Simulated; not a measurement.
# O12B4Br12P4, a composed functional: a self-consistent calculation at fixed positions

Program: an electronic-structure code (development build), plane waves with its own PAW datasets. The cell is a slab in vacuum. It was generated, and needn't be a real material.

## Input

Lengths are in Å, energies in eV and positions fractional. Keys for the starting density, mixing and convergence are left out.

```yaml
crystal:
  lattice:
    - [5.452883, 0.0, 0.0]
    - [2.768792, -4.695083, 0.0]
    - [0.0, 0.0, 41.97559705]
  atoms:
    - { symbol: O, position: [0.473149, 0.564836, 0.47430829] }
    - { symbol: O, position: [0.418664, 0.641543, 0.79696838] }
    - { symbol: O, position: [0.01253, 0.515519, 0.31399069] }
    - { symbol: O, position: [0.971124, 0.556607, 0.63581268] }
    - { symbol: O, position: [0.460227, 0.020713, 0.47480407] }
    - { symbol: O, position: [0.433908, 0.068177, 0.79658429] }
    - { symbol: O, position: [0.474075, 0.493751, 0.31349945] }
    - { symbol: O, position: [0.404243, 0.574763, 0.63598429] }
    - { symbol: O, position: [0.930481, 0.568805, 0.47476139] }
    - { symbol: O, position: [0.854457, 0.640726, 0.79750139] }
    - { symbol: O, position: [0.467789, 0.059685, 0.31410601] }
    - { symbol: O, position: [0.397612, 0.131273, 0.63604876] }
    - { symbol: B, position: [0.315347, 0.359913, 0.31489236] }
    - { symbol: B, position: [0.268465, 0.432694, 0.63683602] }
    - { symbol: B, position: [0.616063, 0.731032, 0.47467241] }
    - { symbol: B, position: [0.560994, 0.780639, 0.7967441] }
    - { symbol: Br, position: [0.300115, 0.383023, 0.42605665] }
    - { symbol: Br, position: [0.241673, 0.442507, 0.74781961] }
    - { symbol: Br, position: [0.666598, 0.672498, 0.26514338] }
    - { symbol: Br, position: [0.603124, 0.738666, 0.585962] }
    - { symbol: Br, position: [0.334366, 0.336907, 0.20249861] }
    - { symbol: Br, position: [0.276882, 0.394688, 0.52387384] }
    - { symbol: Br, position: [0.649367, 0.703153, 0.36202804] }
    - { symbol: Br, position: [0.593637, 0.75671, 0.68363845] }
    - { symbol: Br, position: [0.945168, 0.073047, 0.47495026] }
    - { symbol: Br, position: [0.890815, 0.127273, 0.79670505] }
    - { symbol: Br, position: [0.976655, 0.020316, 0.31435027] }
    - { symbol: Br, position: [0.928093, 0.098039, 0.63521156] }
    - { symbol: P, position: [0.963897, 0.043113, 0.39610084] }
    - { symbol: P, position: [0.921272, 0.089472, 0.71585706] }
    - { symbol: P, position: [0.991334, 0.99874, 0.23255067] }
    - { symbol: P, position: [0.953129, 0.069177, 0.55575285] }
kpoints:
  mp_grid: { grid: [4, 4, 1], shift: [0.0, 0.0, 0.0] }
magnetization:
  spin_polarized: false
scf:
  occupations: { method: fermi_dirac }
  lower_state_search: "off"
hamiltonian:
  pseudopotentials: { kind: paw }
  xc: { exchange: rpbe, correlation: lyp }
efield:
  axis: 3
  dipole_correction: true
  amplitude: -0.276
basis:
  ecutwfc: 420
```

## Result

- Free energy: -43946.6117 eV per cell, -1373.3316 eV per atom (its zero depends on the PAW datasets)
- Energy extrapolated to zero smearing: -43946.1443 eV per cell
- Valence electrons: 188
- k-points at the start of the run: 10
- Spin: not polarised

Electrons near each atom are the smooth valence density's integral over a sphere (radii in Å: O 0.95, B 1.15, Br 1.40, P 1.39). The spheres may overlap, only waves up to 11 Å⁻¹ are summed, and the values aren't ionic charges.

| Atom | Electrons |
|---|---|
| O 1 | 5.56 |
| O 2 | 5.67 |
| O 3 | 5.60 |
| O 4 | 5.61 |
| O 5 | 5.67 |
| O 6 | 5.64 |
| O 7 | 5.64 |
| O 8 | 5.73 |
| O 9 | 5.55 |
| O 10 | 5.60 |
| O 11 | 5.61 |
| O 12 | 5.59 |
| B 13 | 4.94 |
| B 14 | 5.29 |
| B 15 | 4.67 |
| B 16 | 5.58 |
| Br 17 | 5.74 |
| Br 18 | 5.72 |
| Br 19 | 5.73 |
| Br 20 | 5.75 |
| Br 21 | 5.79 |
| Br 22 | 5.74 |
| Br 23 | 5.74 |
| Br 24 | 5.73 |
| Br 25 | 5.66 |
| Br 26 | 5.60 |
| Br 27 | 5.66 |
| Br 28 | 5.66 |
| P 29 | 3.52 |
| P 30 | 3.50 |
| P 31 | 3.48 |
| P 32 | 3.51 |

Long-wave Fourier components of the smooth valence density, as its integral over the cell times exp(-iG·r), in electrons:

| h k l | d, Å | Re | Im |
|---|---|---|---|
| 0 0 1 | 41.976 | -83.0 | 12.3 |
| 0 0 2 | 20.988 | -34.9 | 11.5 |
| 0 0 3 | 13.992 | 5.83 | -3.35 |
| 0 0 4 | 10.494 | 16.7 | -19.8 |
| 0 0 5 | 8.395 | 3.88 | -20.3 |
| 0 0 6 | 6.996 | 30.1 | 59.7 |
| 0 0 7 | 5.997 | -41.4 | -28.0 |
| 0 0 8 | 5.247 | -13.3 | -2.75 |
| 1 1 0 | 4.734 | -14.0 | 1.10 |
| 1 1 1 | 4.704 | 10.9 | -0.46 |
| 1 1 -1 | 4.704 | 0.88 | 0.62 |
| 1 0 0 | 4.697 | -13.9 | -4.15 |
| 0 1 0 | 4.695 | -12.1 | 3.97 |
| 1 0 1 | 4.668 | 4.24 | 0.90 |

This state isn't known to be the ground state.
